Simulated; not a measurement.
# Br6Au2Rb2, Hartree-Fock: a self-consistent calculation at fixed positions

Program: an electronic-structure code (development build), plane waves with its own PAW datasets. The cell is strained, with displaced atoms. It was generated, and needn't be a real material.

## Input

Lengths are in Å, energies in eV and positions fractional. Keys for the starting density, mixing and convergence are left out.

```yaml
crystal:
  lattice:
    - [-0.004802, 7.276, 0.00669]
    - [3.188381, -3.635022, 5.523324]
    - [5.370362, 3.629373, -5.516975]
  atoms:
    - { symbol: Br, position: [0.221654, 0.175052, 0.653284] }
    - { symbol: Br, position: [0.704427, 0.799535, 0.347637] }
    - { symbol: Au, position: [0.006511, 0.010976, 0.016307] }
    - { symbol: Rb, position: [0.781557, 0.303939, 0.740927] }
    - { symbol: Rb, position: [0.258289, 0.765407, 0.298129] }
    - { symbol: Au, position: [0.529931, 0.469558, 0.459817] }
    - { symbol: Br, position: [0.289116, 0.269135, 0.176857] }
    - { symbol: Br, position: [0.19381, 0.765122, 0.858942] }
    - { symbol: Br, position: [0.696268, 0.733499, 0.790804] }
    - { symbol: Br, position: [0.771817, 0.213264, 0.160428] }
kpoints:
  mp_grid: { grid: [2, 2, 1], shift: [0, 0, 0] }
magnetization:
  spin_polarized: false
scf:
  occupations: { method: cold, width: 0.1006 }
hamiltonian:
  pseudopotentials: { kind: paw }
  xc: hf
basis:
  ecutwfc: 420
```

## Result

The hybrid ran on the mesh above. Its free energy and density were then corrected to a 3×3×3 mesh, by adding the change that a PBE run showed between the two meshes.

- Free energy: -48961.8694 eV per cell, -4896.1869 eV per atom (its zero depends on the PAW datasets)
- Valence electrons: 98
- k-points at the start of the run: 4
- Spin: not polarised

Electrons near each atom are the smooth valence density's integral over a sphere (radii in Å: Br 1.40, Au 1.40, Rb 1.40). The spheres may overlap, only waves up to 11 Å⁻¹ are summed, and the values aren't ionic charges.

| Atom | Electrons |
|---|---|
| Br 1 | 6.14 |
| Br 2 | 6.18 |
| Au 3 | 17.73 |
| Rb 4 | 7.44 |
| Rb 5 | 7.44 |
| Au 6 | 17.70 |
| Br 7 | 6.10 |
| Br 8 | 6.17 |
| Br 9 | 6.06 |
| Br 10 | 6.20 |

Long-wave Fourier components of the smooth valence density, as its integral over the cell times exp(-iG·r), in electrons:

| h k l | d, Å | Re | Im |
|---|---|---|---|
| 0 0 1 | 7.412 | 1.94 | -5.59 |
| 0 1 0 | 6.138 | 3.48 | -3.34 |
| 1 0 0 | 6.082 | 0.00 | 2.36 |
| 1 -1 1 | 6.072 | 0.75 | 1.00 |
| 0 1 -1 | 5.524 | 27.8 | 0.12 |
| 1 -1 0 | 5.501 | 28.2 | -5.10 |
| 1 0 1 | 5.496 | 27.4 | 3.05 |
| 0 1 1 | 4.199 | 28.0 | -0.48 |
| 1 0 -1 | 4.175 | 33.1 | -8.31 |
| 1 -1 2 | 4.166 | 31.1 | -5.65 |
| 0 0 2 | 3.706 | 4.73 | 5.39 |
| 1 1 0 | 3.673 | 29.7 | -6.18 |
| 1 -2 1 | 3.670 | 27.6 | -1.24 |
| 1 -1 -1 | 3.643 | -5.97 | 8.06 |

This state isn't known to be the ground state.
